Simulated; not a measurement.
# Ni4Mo2, PBE +U: a self-consistent calculation at fixed positions

Program: an electronic-structure code (development build), plane waves with its own PAW datasets. The cell is a known structure type with other elements put in, then strained and with its atoms displaced. It was generated, and needn't be a real material.

## Input

Lengths are in Å, energies in eV and positions fractional. Keys for the starting density, mixing and convergence are left out.

```yaml
crystal:
  lattice:
    - [-0.026918, 3.198103, 3.225077]
    - [3.138127, 0.017015, 3.181144]
    - [3.180542, 3.196585, -0.025399]
  atoms:
    - { symbol: Ni, position: [0.622596, 0.625961, 0.627162] }
    - { symbol: Ni, position: [0.160502, 0.609269, 0.59855] }
    - { symbol: Ni, position: [0.635467, 0.629247, 0.097384] }
    - { symbol: Ni, position: [0.642273, 0.086988, 0.633892] }
    - { symbol: Mo, position: [0.029514, 0.967953, 0.983438] }
    - { symbol: Mo, position: [0.260388, 0.273394, 0.232668] }
kpoints:
  mp_grid: { grid: [5, 5, 5], shift: [0.5, 0.5, 0.5] }
magnetization:
  spin_polarized: false
scf:
  occupations: { method: fermi_dirac, width: 0.0138 }
  lower_state_search: "off"
hamiltonian:
  pseudopotentials: { kind: paw }
  xc: pbe
  hubbard:
    projectors: all-electron-ortho-atomic
    sites: [{ species: Ni, l: d, u: 7.53, j: 0.55 }]
basis:
  ecutwfc: 420
```

## Result

- Free energy: -33255.5768 eV per cell, -5542.5961 eV per atom (its zero depends on the PAW datasets)
- Energy extrapolated to zero smearing: -33255.5749 eV per cell
- Valence electrons: 100
- k-points at the start of the run: 63
- Spin: not polarised

Electrons near each atom are the smooth valence density's integral over a sphere (radii in Å: Ni 1.38, Mo 1.40). The spheres may overlap, only waves up to 11 Å⁻¹ are summed, and the values aren't ionic charges.

| Atom | Electrons |
|---|---|
| Ni 1 | 18.80 |
| Ni 2 | 18.70 |
| Ni 3 | 18.80 |
| Ni 4 | 18.80 |
| Mo 5 | 13.00 |
| Mo 6 | 12.95 |

Eigenvalues of the Hubbard occupation matrices (for one spin):

- Ni 1 3d: 0.87 0.87 0.90 0.93 0.94
- Ni 2 3d: 0.87 0.89 0.89 0.92 0.93
- Ni 3 3d: 0.88 0.88 0.89 0.92 0.93
- Ni 4 3d: 0.87 0.88 0.90 0.93 0.93

Long-wave Fourier components of the smooth valence density, as the integral over the cell of the density times exp(-iG·r), in electrons:

| h k l | d, Å | Re | Im |
|---|---|---|---|
| 1 0 0 | 3.714 | -13.4 | 9.64 |
| 0 0 1 | 3.712 | -10.1 | 13.7 |
| 1 1 1 | 3.672 | -8.73 | -12.8 |
| 0 1 0 | 3.646 | -11.8 | 15.8 |
| 1 1 0 | 3.215 | -1.07 | 1.73 |
| 1 0 1 | 3.189 | -3.02 | -0.95 |
| 0 1 1 | 3.172 | -1.58 | 2.91 |
| 1 0 -1 | 2.283 | 11.7 | 4.43 |
| 2 1 1 | 2.271 | 10.9 | 0.48 |
| 0 1 -1 | 2.257 | 11.0 | -2.58 |
| 1 1 2 | 2.255 | 10.6 | 1.12 |
| 1 -1 0 | 2.243 | 11.3 | 5.82 |
| 1 2 1 | 2.234 | 10.4 | -0.82 |
| 2 1 0 | 1.949 | 22.9 | 13.7 |

This state isn't known to be the ground state. Spin polarisation was switched off, and a magnetic state may lie much lower.
